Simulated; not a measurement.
# Cr2O2Br2, r2SCAN +U: a self-consistent calculation at fixed positions

Program: an electronic-structure code (development build), plane waves with its own PAW datasets. The cell matches entry 1534386 of the Crystallography Open Database, at 1.045 times its volume per atom.

## Input

Lengths are in Å, energies in eV and positions fractional. Keys for the starting density, mixing and convergence are left out.

```yaml
crystal:
  lattice:
    - [3.91978364, 0.0, 0.0]
    - [0.0, 3.27950834, 0.0]
    - [0.0, 0.0, 8.48288668]
  atoms:
    - { symbol: Cr, position: [0.25, 0.25, 0.102] }
    - { symbol: Cr, position: [0.75, 0.75, 0.898] }
    - { symbol: O, position: [0.25, 0.75, 0.965] }
    - { symbol: O, position: [0.75, 0.25, 0.035] }
    - { symbol: Br, position: [0.25, 0.75, 0.32] }
    - { symbol: Br, position: [0.75, 0.25, 0.68] }
kpoints:
  mp_grid: { grid: [5, 6, 2], shift: [0.5, 0.0, 0.5] }
magnetization:
  spin_polarized: true
scf:
  occupations: { method: methfessel_paxton, width: 0.0126 }
hamiltonian:
  pseudopotentials: { kind: paw }
  xc: r2scan
  hubbard:
    projectors: atomic
    sites: [{ species: Cr, l: d, u: 2.24, j: 0.8 }]
basis:
  ecutwfc: 500
```

## Result

- Free energy: -13491.9886 eV per cell, -2248.6648 eV per atom (its zero depends on the PAW datasets)
- Energy extrapolated to zero smearing: -13491.9886 eV per cell
- Valence electrons: 54
- k-points at the start of the run: 30 (the crystal's symmetry wasn't imposed)
- Spin: collinear
- Total spin moment of the cell: about 6.0 μB

Electrons near each atom are the smooth valence density's integral over a sphere (radii in Å: Cr 1.40, O 0.95, Br 1.40). The spheres may overlap, only waves up to 11 Å⁻¹ are summed, and the values aren't ionic charges. The spin moments are the program's own, from other spheres that don't overlap.

| Atom | Electrons | Spin moment, μB |
|---|---|---|
| Cr 1 | 13.59 | 2.45 |
| Cr 2 | 13.59 | 2.45 |
| O 3 | 5.78 | 0.02 |
| O 4 | 5.78 | 0.02 |
| Br 5 | 6.18 | 0.00 |
| Br 6 | 6.18 | 0.00 |

Long-wave Fourier components of the smooth valence density, as its integral over the cell times exp(-iG·r), in electrons:

| h k l | d, Å | Re | Im |
|---|---|---|---|
| 0 0 1 | 8.483 | 26.9 | 0.00 |
| 0 0 2 | 4.241 | 9.88 | 0.00 |
| 1 0 1 | 3.558 | -16.7 | 0.00 |
| 1 0 -1 | 3.558 | 16.7 | 0.00 |
| 0 1 1 | 3.059 | -7.74 | 0.00 |
| 0 1 -1 | 3.059 | 7.74 | 0.00 |
| 1 0 2 | 2.879 | -9.62 | 0.00 |
| 1 0 -2 | 2.879 | 9.62 | 0.00 |
| 0 0 3 | 2.828 | 5.65 | 0.00 |
| 0 1 2 | 2.594 | -22.7 | 0.00 |
| 0 1 -2 | 2.594 | 22.7 | 0.00 |
| 1 1 0 | 2.515 | -4.66 | 0.00 |
| 1 -1 0 | 2.515 | 4.66 | 0.00 |
| 1 1 1 | 2.412 | -6.68 | 0.00 |

This state isn't known to be the ground state.
